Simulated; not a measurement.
# Te2I2Bi2Lu2H4, a composed functional: a self-consistent calculation at fixed positions

Program: an electronic-structure code (development build), plane waves with its own PAW datasets. The cell is a stack of two films. It was generated, and needn't be a real material.

## Input

Lengths are in Å, energies in eV and positions fractional. Keys for the starting density, mixing and convergence are left out.

```yaml
crystal:
  lattice:
    - [4.080399, -0.07058, -0.009002]
    - [1.979076, 3.506083, -0.032628]
    - [-0.049623, -0.179032, 22.356287]
  atoms:
    - { symbol: Te, position: [0.671744, 0.101136, 0.321154] }
    - { symbol: Te, position: [0.657574, 0.110602, 0.702788] }
    - { symbol: I, position: [0.991331, 0.431475, 0.05777] }
    - { symbol: I, position: [0.993733, 0.441805, 0.43709] }
    - { symbol: Bi, position: [0.326405, 0.785867, 0.16366] }
    - { symbol: Bi, position: [0.321228, 0.770169, 0.545994] }
    - { symbol: Lu, position: [0.845562, 0.12404, 0.861627] }
    - { symbol: Lu, position: [0.177906, 0.469473, 0.968404] }
    - { symbol: H, position: [0.841203, 0.132791, 0.779797] }
    - { symbol: H, position: [0.155347, 0.470662, 0.891862] }
    - { symbol: H, position: [0.489609, 0.798591, 0.836426] }
    - { symbol: H, position: [0.839998, 0.125751, 0.94428] }
kpoints:
  mp_grid: { grid: [5, 5, 1], shift: [0.5, 0.0, 0.5] }
magnetization:
  spin_polarized: false
scf:
  occupations: { method: fermi_dirac, width: 0.0209 }
  lower_state_search: "off"
hamiltonian:
  pseudopotentials: { kind: paw }
  xc: { exchange: pbe, correlation: pbe }
basis:
  ecutwfc: 420
```

## Result

- Free energy: -83300.6059 eV per cell, -6941.7172 eV per atom (its zero depends on the PAW datasets)
- Energy extrapolated to zero smearing: -83300.5990 eV per cell
- Valence electrons: 150
- k-points at the start of the run: 13
- Spin: not polarised

Electrons near each atom are the smooth valence density's integral over a sphere (radii in Å: Te 1.40, I 1.40, Bi 1.40, Lu 1.40, H 0.66). The spheres may overlap, only waves up to 11 Å⁻¹ are summed, and the values aren't ionic charges.

| Atom | Electrons |
|---|---|
| Te 1 | 13.80 |
| Te 2 | 13.87 |
| I 3 | 15.55 |
| I 4 | 14.96 |
| Bi 5 | 12.60 |
| Bi 6 | 12.56 |
| Lu 7 | 22.88 |
| Lu 8 | 23.54 |
| H 9 | 0.70 |
| H 10 | 0.75 |
| H 11 | 0.61 |
| H 12 | 0.70 |

Long-wave Fourier components of the smooth valence density, as its integral over the cell times exp(-iG·r), in electrons:

| h k l | d, Å | Re | Im |
|---|---|---|---|
| 0 0 1 | 22.354 | 24.9 | 6.57 |
| 0 0 2 | 11.177 | 24.3 | 19.8 |
| 0 0 3 | 7.451 | 2.82 | 1.33 |
| 0 0 4 | 5.588 | -3.99 | 6.94 |
| 0 0 5 | 4.471 | -12.8 | 2.92 |
| 0 0 6 | 3.726 | 20.7 | -14.0 |
| 1 0 0 | 3.588 | 23.3 | 2.09 |
| 1 0 1 | 3.545 | 7.83 | -6.38 |
| 1 0 -1 | 3.541 | 34.0 | -11.9 |
| 0 1 0 | 3.539 | -5.91 | -21.1 |
| 0 1 -1 | 3.505 | -28.6 | -25.6 |
| 0 1 1 | 3.487 | -1.94 | 0.99 |
| 1 1 0 | 3.482 | 4.29 | 18.7 |
| 1 1 -1 | 3.447 | 9.57 | -5.48 |

This state isn't known to be the ground state.
